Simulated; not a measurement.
# Mn2Li2O8, PBEsol: a self-consistent calculation at fixed positions

Program: an electronic-structure code (development build), plane waves with its own PAW datasets. The cell matches entry 1513972 of the Crystallography Open Database, at 1.048 times its volume per atom.

## Input

Lengths are in Å, energies in eV and positions fractional. Keys for the starting density, mixing and convergence are left out.

```yaml
crystal:
  lattice:
    - [2.80057122, 4.26511126, 0.0]
    - [2.80057122, -4.26511126, 0.0]
    - [0.0, 0.0, -6.45958499]
  atoms:
    - { symbol: Mn, position: [0.3601, 0.6399, 0.75] }
    - { symbol: Mn, position: [0.6399, 0.3601, 0.25] }
    - { symbol: Li, position: [0.0, 0.0, 0.0] }
    - { symbol: Li, position: [0.0, 0.0, 0.5] }
    - { symbol: O, position: [0.2496, 0.7504, 0.956] }
    - { symbol: O, position: [0.7504, 0.2496, 0.456] }
    - { symbol: O, position: [0.7504, 0.2496, 0.044] }
    - { symbol: O, position: [0.2496, 0.7504, 0.544] }
    - { symbol: O, position: [0.2281, 0.2843, 0.75] }
    - { symbol: O, position: [0.7719, 0.7157, 0.25] }
    - { symbol: O, position: [0.2843, 0.2281, 0.25] }
    - { symbol: O, position: [0.7157, 0.7719, 0.75] }
kpoints:
  mp_grid: { grid: [4, 4, 3], shift: [0.5, 0.5, 0.5] }
magnetization:
  spin_polarized: false
scf:
  occupations: { method: cold, width: 0.0175 }
  lower_state_search: "off"
hamiltonian:
  pseudopotentials: { kind: paw }
  xc: pbesol
basis:
  ecutwfc: 420
```

## Result

- Free energy: -12627.5793 eV per cell, -1052.2983 eV per atom (its zero depends on the PAW datasets)
- Energy extrapolated to zero smearing: -12627.5793 eV per cell
- Valence electrons: 84
- k-points at the start of the run: 12
- Spin: not polarised

Electrons near each atom are the smooth valence density's integral over a sphere (radii in Å: Mn 1.40, Li 1.40, O 0.95). The spheres may overlap, only waves up to 11 Å⁻¹ are summed, and the values aren't ionic charges.

| Atom | Electrons |
|---|---|
| Mn 1 | 17.82 |
| Mn 2 | 17.82 |
| Li 3 | 2.93 |
| Li 4 | 2.93 |
| O 5 | 5.58 |
| O 6 | 5.58 |
| O 7 | 5.58 |
| O 8 | 5.58 |
| O 9 | 5.59 |
| O 10 | 5.59 |
| O 11 | 5.59 |
| O 12 | 5.59 |

Long-wave Fourier components of the smooth valence density, as its integral over the cell times exp(-iG·r), in electrons:

| h k l | d, Å | Re | Im |
|---|---|---|---|
| 0 1 0 | 4.682 | -12.0 | 0.00 |
| 1 0 0 | 4.682 | -12.0 | 0.00 |
| 1 -1 0 | 4.265 | -1.37 | 0.00 |
| 0 1 1 | 3.791 | -23.1 | 0.00 |
| 0 1 -1 | 3.791 | 23.1 | 0.00 |
| 1 0 1 | 3.791 | 23.1 | 0.00 |
| 1 0 -1 | 3.791 | -23.1 | 0.00 |
| 1 -1 1 | 3.559 | -28.4 | 0.00 |
| 1 -1 -1 | 3.559 | 28.4 | 0.00 |
| 0 0 2 | 3.230 | -20.2 | 0.00 |
| 1 1 0 | 2.801 | 22.8 | 0.00 |
| 0 1 2 | 2.659 | 16.1 | 0.00 |
| 0 1 -2 | 2.659 | 16.1 | 0.00 |
| 1 0 2 | 2.659 | 16.1 | 0.00 |

This state isn't known to be the ground state.
